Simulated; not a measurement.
# Ru3B2Gd, PBE: a self-consistent calculation at fixed positions

Program: an electronic-structure code (development build), plane waves with its own PAW datasets. The cell is a crystal's, with a point defect. It was generated, and needn't be a real material.

## Input

Lengths are in Å, energies in eV and positions fractional. Keys for the starting density, mixing and convergence are left out.

```yaml
crystal:
  lattice:
    - [5.347378, -0.050349, 0.048942]
    - [-2.717292, 4.663729, -0.042919]
    - [0.026943, -0.011727, 2.963764]
  atoms:
    - { symbol: Ru, position: [0.995622, 0.985175, 0.91615] }
    - { symbol: B, position: [0.34054, 0.692354, 0.049223] }
    - { symbol: B, position: [0.661537, 0.324352, 0.01342] }
    - { symbol: Ru, position: [0.499161, 0.994448, 0.519466] }
    - { symbol: Gd, position: [0.505641, 0.505193, 0.516079] }
    - { symbol: Ru, position: [0.004587, 0.501229, 0.522063] }
kpoints:
  mp_grid: { grid: [4, 4, 6], shift: [0.5, 0.0, 0.5] }
magnetization:
  spin_polarized: false
scf:
  occupations: { method: fermi_dirac }
  lower_state_search: "off"
hamiltonian:
  pseudopotentials: { kind: paw }
  xc: pbe
basis:
  ecutwfc: 420
```

## Result

- Free energy: -27269.4353 eV per cell, -4544.9059 eV per atom (its zero depends on the PAW datasets)
- Energy extrapolated to zero smearing: -27269.1078 eV per cell
- Valence electrons: 72
- k-points at the start of the run: 48
- Spin: not polarised

Electrons near each atom are the smooth valence density's integral over a sphere (radii in Å: Ru 1.40, B 1.15, Gd 1.40). The spheres may overlap, only waves up to 11 Å⁻¹ are summed, and the values aren't ionic charges.

| Atom | Electrons |
|---|---|
| Ru 1 | 14.86 |
| B 2 | 3.56 |
| B 3 | 3.42 |
| Ru 4 | 15.82 |
| Gd 5 | 16.95 |
| Ru 6 | 15.65 |

Long-wave Fourier components of the smooth valence density, as its integral over the cell times exp(-iG·r), in electrons:

| h k l | d, Å | Re | Im |
|---|---|---|---|
| 1 -1 0 | 4.670 | -1.14 | -0.34 |
| 0 1 0 | 4.638 | -3.12 | 2.30 |
| 1 0 0 | 4.595 | -3.62 | 0.43 |
| 0 0 1 | 2.963 | -18.4 | 7.80 |
| 1 -2 0 | 2.699 | 1.39 | -0.95 |
| 2 -1 0 | 2.673 | 1.50 | 0.37 |
| 1 1 0 | 2.655 | 3.10 | 0.20 |
| 1 -1 1 | 2.525 | 13.4 | 2.17 |
| 0 1 -1 | 2.506 | 15.0 | -3.13 |
| 1 0 1 | 2.504 | 14.2 | 3.68 |
| 0 1 1 | 2.489 | 14.4 | 3.12 |
| 1 -1 -1 | 2.480 | 12.3 | -3.93 |
| 1 0 -1 | 2.477 | 14.7 | -3.24 |
| 2 -2 0 | 2.335 | 29.1 | -1.84 |

This state isn't known to be the ground state.
